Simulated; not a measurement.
# TaAl3, PBE: a self-consistent calculation at fixed positions

Program: an electronic-structure code (development build), plane waves with its own PAW datasets. The cell is strained, with displaced atoms. It was generated, and needn't be a real material.

## Input

Lengths are in Å, energies in eV and positions fractional. Keys for the starting density, mixing and convergence are left out.

```yaml
crystal:
  lattice:
    - [0.005543, 3.867195, 0.009764]
    - [3.876572, 0.005543, 0.000458]
    - [1.940549, 1.925515, -4.286664]
  atoms:
    - { symbol: Ta, position: [0.440673, 0.484304, 0.004242] }
    - { symbol: Al, position: [0.021154, 0.972939, 0.034201] }
    - { symbol: Al, position: [0.762446, 0.237149, 0.530061] }
    - { symbol: Al, position: [0.307226, 0.720222, 0.486771] }
kpoints:
  mp_grid: { grid: [5, 5, 4], shift: [0.5, 0.0, 0.0] }
magnetization:
  spin_polarized: false
scf:
  occupations: { method: fermi_dirac }
  lower_state_search: "off"
hamiltonian:
  pseudopotentials: { kind: paw }
  xc: pbe
basis:
  ecutwfc: 420
```

## Result

- Free energy: -11545.0908 eV per cell, -2886.2727 eV per atom (its zero depends on the PAW datasets)
- Energy extrapolated to zero smearing: -11545.0797 eV per cell
- Valence electrons: 22
- k-points at the start of the run: 51
- Spin: not polarised

Electrons near each atom are the smooth valence density's integral over a sphere (radii in Å: Ta 1.40, Al 1.40). The spheres may overlap, only waves up to 11 Å⁻¹ are summed, and the values aren't ionic charges.

| Atom | Electrons |
|---|---|
| Ta 1 | 11.38 |
| Al 2 | 2.47 |
| Al 3 | 2.32 |
| Al 4 | 2.35 |

Long-wave Fourier components of the smooth valence density, as its integral over the cell times exp(-iG·r), in electrons:

| h k l | d, Å | Re | Im |
|---|---|---|---|
| 0 0 1 | 4.292 | 7.74 | -0.40 |
| 0 1 0 | 3.533 | -7.06 | -0.64 |
| 0 1 1 | 3.533 | -6.58 | -0.58 |
| 1 0 0 | 3.533 | -6.68 | -3.03 |
| 1 0 1 | 3.519 | -6.48 | -3.07 |
| 1 1 1 | 2.742 | 4.94 | 2.59 |
| 1 -1 0 | 2.734 | 5.33 | 1.74 |
| 1 1 0 | 2.314 | 4.04 | 2.00 |
| 1 -1 -1 | 2.309 | 4.27 | 1.29 |
| 1 1 2 | 2.307 | 4.07 | 1.77 |
| 1 0 -1 | 2.306 | -3.97 | -1.70 |
| 0 1 -1 | 2.302 | -4.29 | -0.53 |
| 1 -1 1 | 2.302 | 4.31 | 1.05 |
| 0 1 2 | 2.302 | -4.34 | -0.22 |

This state isn't known to be the ground state.
